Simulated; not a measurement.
# Cd4Mg4, PBEsol: a self-consistent calculation at fixed positions

Program: an electronic-structure code (development build), plane waves with its own PAW datasets. The cell is strained, with displaced atoms. It was generated, and needn't be a real material.

## Input

Lengths are in Å, energies in eV and positions fractional. Keys for the starting density, mixing and convergence are left out.

```yaml
crystal:
  lattice:
    - [5.095393, 3.294171, 0.008008]
    - [-5.095134, 3.293771, -0.003431]
    - [0.00603, 0.003742, 5.384067]
  atoms:
    - { symbol: Cd, position: [0.6262, 0.367244, 0.199607] }
    - { symbol: Cd, position: [0.122949, 0.866496, 0.186525] }
    - { symbol: Cd, position: [0.870888, 0.110947, 0.830539] }
    - { symbol: Cd, position: [0.372193, 0.623829, 0.835965] }
    - { symbol: Mg, position: [0.341266, 0.109387, 0.681235] }
    - { symbol: Mg, position: [0.860258, 0.638922, 0.695952] }
    - { symbol: Mg, position: [0.116029, 0.376414, 0.32156] }
    - { symbol: Mg, position: [0.614848, 0.86271, 0.302601] }
kpoints:
  mp_grid: { grid: [3, 3, 4], shift: [0.5, 0.0, 0.0] }
magnetization:
  spin_polarized: false
scf:
  occupations: { method: fermi_dirac, width: 0.1072 }
  lower_state_search: "off"
hamiltonian:
  pseudopotentials: { kind: paw }
  xc: pbesol
basis:
  ecutwfc: 420
```

## Result

- Free energy: -40385.1838 eV per cell, -5048.1480 eV per atom (its zero depends on the PAW datasets)
- Energy extrapolated to zero smearing: -40385.1282 eV per cell
- Valence electrons: 120
- k-points at the start of the run: 19
- Spin: not polarised

Electrons near each atom are the smooth valence density's integral over a sphere (radii in Å: Cd 1.40, Mg 1.40). The spheres may overlap, only waves up to 11 Å⁻¹ are summed, and the values aren't ionic charges.

| Atom | Electrons |
|---|---|
| Cd 1 | 18.74 |
| Cd 2 | 18.76 |
| Cd 3 | 18.75 |
| Cd 4 | 18.75 |
| Mg 5 | 8.82 |
| Mg 6 | 8.83 |
| Mg 7 | 8.82 |
| Mg 8 | 8.84 |

Long-wave Fourier components of the smooth valence density, as its integral over the cell times exp(-iG·r), in electrons:

| h k l | d, Å | Re | Im |
|---|---|---|---|
| 1 0 0 | 5.533 | 0.95 | -0.31 |
| 0 1 0 | 5.532 | 1.49 | 2.79 |
| 0 0 1 | 5.384 | 16.5 | -2.40 |
| 1 -1 0 | 5.095 | 1.31 | 0.18 |
| 1 0 1 | 3.863 | 0.79 | 1.68 |
| 0 1 -1 | 3.858 | 2.16 | -0.03 |
| 0 1 1 | 3.858 | -0.60 | 4.47 |
| 1 0 -1 | 3.854 | -0.71 | -1.10 |
| 1 -1 1 | 3.705 | -27.3 | 9.02 |
| 1 -1 -1 | 3.697 | 25.7 | -0.10 |
| 1 1 0 | 3.294 | 28.1 | -0.15 |
| 2 -1 0 | 3.019 | 0.38 | 0.23 |
| 1 -2 0 | 3.019 | 1.42 | -1.02 |
| 1 1 1 | 2.812 | 32.4 | 1.07 |

This state isn't known to be the ground state.
